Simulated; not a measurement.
# Cr2Cl4, a composed functional: a self-consistent calculation at fixed positions

Program: an electronic-structure code (development build), plane waves with its own PAW datasets. The cell matches entry 9009085 of the Crystallography Open Database, at 0.966 times its volume per atom.

## Input

Lengths are in Å, energies in eV and positions fractional. Keys for the starting density, mixing and convergence are left out.

```yaml
crystal:
  lattice:
    - [5.90513847, 0.0, 0.0]
    - [0.0, 6.547646, 0.0]
    - [0.0, 0.0, 3.44779427]
  atoms:
    - { symbol: Cr, position: [0.0, 0.0, 0.0], spin: 3.0 }
    - { symbol: Cr, position: [0.5, 0.5, 0.5], spin: -3.0 }
    - { symbol: Cl, position: [0.278, 0.362, 0.0] }
    - { symbol: Cl, position: [0.722, 0.638, 0.0] }
    - { symbol: Cl, position: [0.778, 0.138, 0.5] }
    - { symbol: Cl, position: [0.222, 0.862, 0.5] }
kpoints:
  mp_grid: { grid: [3, 3, 5], shift: [0, 0, 0] }
magnetization:
  spin_polarized: true
scf:
  occupations: { method: fermi_dirac }
hamiltonian:
  pseudopotentials: { kind: paw }
  xc:
    exchange: pbe
    correlation: pbe
    exx: [{ coeff: 0.235, omega: 0.592 }, { coeff: 0.11 }]
basis:
  ecutwfc: 420
```

## Result

- Free energy: -11082.2931 eV per cell, -1847.0489 eV per atom (its zero depends on the PAW datasets)
- Energy extrapolated to zero smearing: -11082.2931 eV per cell
- Valence electrons: 56
- k-points at the start of the run: 15
- Spin: collinear
- Total spin moment of the cell: about 0.0 μB

Electrons near each atom are the smooth valence density's integral over a sphere (radii in Å: Cr 1.40, Cl 1.28). The spheres may overlap, only waves up to 11 Å⁻¹ are summed, and the values aren't ionic charges. The spin moments are the program's own, from other spheres that don't overlap.

| Atom | Electrons | Spin moment, μB |
|---|---|---|
| Cr 1 | 13.16 | 3.38 |
| Cr 2 | 13.16 | -3.38 |
| Cl 3 | 6.32 | 0.02 |
| Cl 4 | 6.32 | 0.02 |
| Cl 5 | 6.32 | -0.02 |
| Cl 6 | 6.32 | -0.02 |

Long-wave Fourier components of the smooth valence density, as its integral over the cell times exp(-iG·r), in electrons:

| h k l | d, Å | Re | Im |
|---|---|---|---|
| 1 1 0 | 4.385 | 24.7 | 0.00 |
| 1 -1 0 | 4.385 | 24.7 | 0.00 |
| 0 2 0 | 3.274 | 17.3 | 0.00 |
| 0 1 1 | 3.051 | 9.52 | 0.00 |
| 0 1 -1 | 3.051 | 9.52 | 0.00 |
| 1 0 1 | 2.977 | 16.1 | 0.00 |
| 1 0 -1 | 2.977 | 16.1 | 0.00 |
| 2 0 0 | 2.953 | 5.77 | 0.00 |
| 1 2 0 | 2.863 | 12.7 | 0.00 |
| 1 -2 0 | 2.863 | -12.7 | 0.00 |
| 1 1 1 | 2.710 | -9.02 | 0.00 |
| 1 1 -1 | 2.710 | -9.02 | 0.00 |
| 1 -1 1 | 2.710 | 9.02 | 0.00 |
| 1 -1 -1 | 2.710 | 9.02 | 0.00 |

This state isn't known to be the ground state.
